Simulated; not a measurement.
# Zr2Na4F8, a composed functional: a self-consistent calculation at fixed positions

Program: an electronic-structure code (development build), plane waves with its own PAW datasets. The cell is a known structure type with other elements put in, at an estimated volume. It was generated, and needn't be a real material.

## Input

Lengths are in Å, energies in eV and positions fractional. Keys for the starting density, mixing and convergence are left out.

```yaml
crystal:
  lattice:
    - [3.371061, 0.0, 0.0]
    - [0.0, 9.614775, 0.0]
    - [-0.28361, 0.0, 5.696963]
  atoms:
    - { symbol: Zr, position: [0.0, 0.0, 0.0] }
    - { symbol: Zr, position: [0.0, 0.5, 0.5] }
    - { symbol: Na, position: [0.5128, 0.1826, 0.4272] }
    - { symbol: Na, position: [0.4872, 0.6826, 0.0728] }
    - { symbol: Na, position: [0.4872, 0.8174, 0.5728] }
    - { symbol: Na, position: [0.5128, 0.3174, 0.9272] }
    - { symbol: F, position: [0.5627, 0.4507, 0.2619] }
    - { symbol: F, position: [0.4373, 0.9507, 0.2381] }
    - { symbol: F, position: [0.4373, 0.5493, 0.7381] }
    - { symbol: F, position: [0.5627, 0.0493, 0.7619] }
    - { symbol: F, position: [0.0061, 0.1922, 0.1367] }
    - { symbol: F, position: [0.9939, 0.6922, 0.3633] }
    - { symbol: F, position: [0.9939, 0.8078, 0.8633] }
    - { symbol: F, position: [0.0061, 0.3078, 0.6367] }
kpoints:
  mp_grid: { grid: [5, 2, 3], shift: [0.0, 0.0, 0.5] }
magnetization:
  spin_polarized: false
scf:
  occupations: { method: fermi_dirac }
  lower_state_search: "off"
hamiltonian:
  pseudopotentials: { kind: paw }
  xc: { exchange: b88, correlation: lyp }
basis:
  ecutwfc: 420
```

## Result

- Free energy: -20850.4999 eV per cell, -1489.3214 eV per atom (its zero depends on the PAW datasets)
- Energy extrapolated to zero smearing: -20850.3703 eV per cell
- Valence electrons: 116
- k-points at the start of the run: 16
- Spin: not polarised

Electrons near each atom are the smooth valence density's integral over a sphere (radii in Å: Zr 1.40, Na 1.40, F 0.96). The spheres may overlap, only waves up to 11 Å⁻¹ are summed, and the values aren't ionic charges.

| Atom | Electrons |
|---|---|
| Zr 1 | 10.62 |
| Zr 2 | 10.62 |
| Na 3 | 8.38 |
| Na 4 | 8.38 |
| Na 5 | 8.38 |
| Na 6 | 8.38 |
| F 7 | 6.77 |
| F 8 | 6.77 |
| F 9 | 6.77 |
| F 10 | 6.77 |
| F 11 | 6.78 |
| F 12 | 6.78 |
| F 13 | 6.78 |
| F 14 | 6.78 |

Long-wave Fourier components of the smooth valence density, as its integral over the cell times exp(-iG·r), in electrons:

| h k l | d, Å | Re | Im |
|---|---|---|---|
| 0 1 1 | 4.901 | 14.0 | 0.00 |
| 0 1 -1 | 4.901 | 14.0 | 0.00 |
| 0 2 0 | 4.807 | -1.23 | 0.00 |
| 0 2 1 | 3.674 | -7.57 | 0.00 |
| 0 2 -1 | 3.674 | 7.57 | 0.00 |
| 1 0 0 | 3.367 | -12.4 | 0.00 |
| 1 1 0 | 3.178 | 3.79 | 0.00 |
| 1 -1 0 | 3.178 | -3.79 | 0.00 |
| 0 0 2 | 2.849 | 2.85 | 0.00 |
| 1 1 -1 | 2.832 | 31.8 | 0.00 |
| 1 -1 -1 | 2.832 | 31.8 | 0.00 |
| 0 3 1 | 2.793 | 21.9 | 0.00 |
| 0 3 -1 | 2.793 | 21.9 | 0.00 |
| 1 2 0 | 2.758 | -3.64 | 0.00 |

This state isn't known to be the ground state.
